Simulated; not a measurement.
# Cd2H4O4, PBE: a self-consistent calculation at fixed positions

Program: an electronic-structure code (development build), plane waves with its own PAW datasets. The cell comes from a database entry, at a slightly scaled volume.

## Input

Lengths are in Å, energies in eV and positions fractional. Keys for the starting density, mixing and convergence are left out.

```yaml
crystal:
  lattice:
    - [-0.089698, 0.0, 3.380126]
    - [5.626259, 0.0, 0.0]
    - [2.76828, 5.07744, 1.690063]
  atoms:
    - { symbol: Cd, position: [0.84746, 0.84746, 0.30508] }
    - { symbol: Cd, position: [0.15254, 0.15254, 0.69492] }
    - { symbol: H, position: [0.162532, 0.675914, 0.67609] }
    - { symbol: H, position: [0.838622, 0.352004, 0.32391] }
    - { symbol: H, position: [0.832, 0.5, 0.0] }
    - { symbol: O, position: [0.489, 0.115, 0.0] }
    - { symbol: O, position: [0.2154, 0.5994, 0.5592] }
    - { symbol: O, position: [0.7746, 0.1586, 0.4408] }
    - { symbol: H, position: [0.25, 0.666, 0.0] }
    - { symbol: O, position: [0.942, 0.687, 0.0] }
kpoints:
  mp_grid: { grid: [6, 4, 4], shift: [0.5, 0.0, 0.5] }
magnetization:
  spin_polarized: false
scf:
  occupations: { method: cold, width: 0.0193 }
  lower_state_search: "off"
hamiltonian:
  pseudopotentials: { kind: paw }
  xc: pbe
basis:
  ecutwfc: 420
```

## Result

- Free energy: -18839.9351 eV per cell, -1883.9935 eV per atom (its zero depends on the PAW datasets)
- Energy extrapolated to zero smearing: -18839.9351 eV per cell
- Valence electrons: 68
- k-points at the start of the run: 48
- Spin: not polarised

Electrons near each atom are the smooth valence density's integral over a sphere (radii in Å: Cd 1.40, H 0.66, O 0.95). The spheres may overlap, only waves up to 11 Å⁻¹ are summed, and the values aren't ionic charges.

| Atom | Electrons |
|---|---|
| Cd 1 | 18.78 |
| Cd 2 | 18.78 |
| H 3 | 1.09 |
| H 4 | 1.09 |
| H 5 | 0.74 |
| O 6 | 5.51 |
| O 7 | 5.85 |
| O 8 | 5.85 |
| H 9 | 0.85 |
| O 10 | 5.84 |

Long-wave Fourier components of the smooth valence density, as its integral over the cell times exp(-iG·r), in electrons:

| h k l | d, Å | Re | Im |
|---|---|---|---|
| 0 0 1 | 5.077 | -10.0 | 0.00 |
| 0 1 0 | 4.920 | 18.3 | 0.47 |
| 0 1 1 | 4.920 | 18.3 | 0.47 |
| 1 0 0 | 3.207 | 18.3 | 1.31 |
| 1 0 1 | 3.207 | 18.3 | 1.31 |
| 1 -1 0 | 2.932 | 14.9 | -1.98 |
| 0 1 2 | 2.900 | -20.1 | 4.68 |
| 0 1 -1 | 2.900 | -20.1 | 4.68 |
| 1 1 1 | 2.864 | 12.6 | -0.40 |
| 0 2 1 | 2.812 | 25.0 | 0.97 |
| 1 -1 1 | 2.539 | -5.64 | -11.8 |
| 1 -1 -1 | 2.539 | -5.64 | -11.8 |
| 0 0 2 | 2.539 | -4.35 | 0.00 |
| 1 1 0 | 2.494 | -8.10 | 10.2 |

This state isn't known to be the ground state.
